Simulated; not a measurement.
# Si3O6, a composed functional: a self-consistent calculation at fixed positions

Program: an electronic-structure code (development build), plane waves with its own PAW datasets. The cell matches entry 7103014 of the Crystallography Open Database, at 1.036 times its volume per atom.

## Input

Lengths are in Å, energies in eV and positions fractional. Keys for the starting density, mixing and convergence are left out.

```yaml
crystal:
  lattice:
    - [4.97000938, 0.0, 0.0]
    - [-2.48500469, 4.30415057, 0.0]
    - [0.0, 0.0, 5.46817402]
  atoms:
    - { symbol: Si, position: [0.4697, 0.0, 0.16667] }
    - { symbol: Si, position: [0.0, 0.4697, 0.83334] }
    - { symbol: Si, position: [0.5303, 0.5303, 0.5] }
    - { symbol: O, position: [0.4133, 0.2672, 0.2855] }
    - { symbol: O, position: [0.7328, 0.1461, 0.95217] }
    - { symbol: O, position: [0.8539, 0.5867, 0.61883] }
    - { symbol: O, position: [0.2672, 0.4133, 0.7145] }
    - { symbol: O, position: [0.1461, 0.7328, 0.04783] }
    - { symbol: O, position: [0.5867, 0.8539, 0.38117] }
kpoints:
  mp_grid: { grid: [4, 4, 4], shift: [0.0, 0.0, 0.5] }
magnetization:
  spin_polarized: false
scf:
  occupations: { method: fermi_dirac }
  lower_state_search: "off"
hamiltonian:
  pseudopotentials: { kind: paw }
  xc: { exchange: { slater: 0.27, rpw86: 0.73 }, correlation: pbe }
basis:
  ecutwfc: 420
```

## Result

- Free energy: -5307.3945 eV per cell, -589.7105 eV per atom (its zero depends on the PAW datasets)
- Energy extrapolated to zero smearing: -5307.3945 eV per cell
- Valence electrons: 48
- k-points at the start of the run: 10
- Spin: not polarised

Electrons near each atom are the smooth valence density's integral over a sphere (radii in Å: Si 1.40, O 0.95). The spheres may overlap, only waves up to 11 Å⁻¹ are summed, and the values aren't ionic charges.

| Atom | Electrons |
|---|---|
| Si 1 | 7.11 |
| Si 2 | 7.11 |
| Si 3 | 7.11 |
| O 4 | 5.96 |
| O 5 | 5.96 |
| O 6 | 5.96 |
| O 7 | 5.96 |
| O 8 | 5.96 |
| O 9 | 5.96 |

Long-wave Fourier components of the smooth valence density, as its integral over the cell times exp(-iG·r), in electrons:

| h k l | d, Å | Re | Im |
|---|---|---|---|
| 0 1 0 | 4.304 | -5.48 | 0.00 |
| 1 0 0 | 4.304 | -5.48 | 0.00 |
| 1 -1 0 | 4.304 | -5.48 | 0.00 |
| 0 1 1 | 3.382 | 6.80 | -11.8 |
| 0 1 -1 | 3.382 | 3.98 | 6.89 |
| 1 0 1 | 3.382 | 3.98 | 6.89 |
| 1 0 -1 | 3.382 | 6.80 | -11.8 |
| 1 -1 1 | 3.382 | -13.6 | 0.00 |
| 1 -1 -1 | 3.382 | -7.96 | 0.00 |
| 1 1 0 | 2.485 | -5.29 | 9.37 |
| 1 -2 0 | 2.485 | -5.29 | 9.37 |
| 2 -1 0 | 2.485 | -5.29 | -9.37 |
| 0 1 2 | 2.308 | 7.82 | 13.6 |
| 0 1 -2 | 2.308 | 0.87 | -1.50 |

This state isn't known to be the ground state.
